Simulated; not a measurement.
# Cl3V, r2SCAN: a self-consistent calculation at fixed positions

Program: an electronic-structure code (development build), plane waves with its own PAW datasets. The cell is a known structure type with other elements put in, at an estimated volume. It was generated, and needn't be a real material.

## Input

Lengths are in Å, energies in eV and positions fractional. Keys for the starting density, mixing and convergence are left out.

```yaml
crystal:
  lattice:
    - [3.48038417, 0.0, 0.0]
    - [-1.74019158, 3.01410242, 0.0]
    - [0.0, 0.0, 8.5231842]
  atoms:
    - { symbol: Cl, position: [0.0, 0.0, 0.0] }
    - { symbol: Cl, position: [0.33333, 0.66667, 0.33333] }
    - { symbol: Cl, position: [0.66667, 0.33333, 0.66667] }
    - { symbol: V, position: [0.0, 0.0, 0.5] }
kpoints:
  mp_grid: { grid: [6, 6, 2], shift: [0.0, 0.0, 0.0] }
magnetization:
  spin_polarized: false
scf:
  occupations: { method: fermi_dirac }
  lower_state_search: "off"
hamiltonian:
  pseudopotentials: { kind: paw }
  xc: r2scan
basis:
  ecutwfc: 500
```

## Result

- Free energy: -6170.5773 eV per cell, -1542.6443 eV per atom (its zero depends on the PAW datasets)
- Energy extrapolated to zero smearing: -6170.4919 eV per cell
- Valence electrons: 34
- k-points at the start of the run: 14
- Spin: not polarised

Electrons near each atom are the smooth valence density's integral over a sphere (radii in Å: Cl 1.28, V 1.40). The spheres may overlap, only waves up to 11 Å⁻¹ are summed, and the values aren't ionic charges.

| Atom | Electrons |
|---|---|
| Cl 1 | 5.96 |
| Cl 2 | 6.25 |
| Cl 3 | 6.25 |
| V 4 | 11.98 |

Long-wave Fourier components of the smooth valence density, as the integral over the cell of the density times exp(-iG·r), in electrons:

| h k l | d, Å | Re | Im |
|---|---|---|---|
| 0 0 1 | 8.523 | -11.8 | 0.00 |
| 0 0 2 | 4.262 | 10.2 | 0.00 |
| 0 1 0 | 3.014 | 8.31 | 0.00 |
| 1 -1 0 | 3.014 | 8.31 | 0.00 |
| 1 0 0 | 3.014 | 8.31 | 0.00 |
| 0 1 1 | 2.842 | 1.62 | 0.00 |
| 0 1 -1 | 2.842 | -7.89 | 0.00 |
| 1 0 1 | 2.842 | -7.89 | 0.00 |
| 1 0 -1 | 2.842 | 1.62 | 0.00 |
| 1 -1 1 | 2.842 | 1.62 | 0.00 |
| 1 -1 -1 | 2.842 | -7.89 | 0.00 |
| 0 0 3 | 2.841 | 1.49 | 0.00 |
| 0 1 2 | 2.461 | 6.90 | 0.00 |
| 0 1 -2 | 2.461 | 14.4 | 0.00 |

This state isn't known to be the ground state.
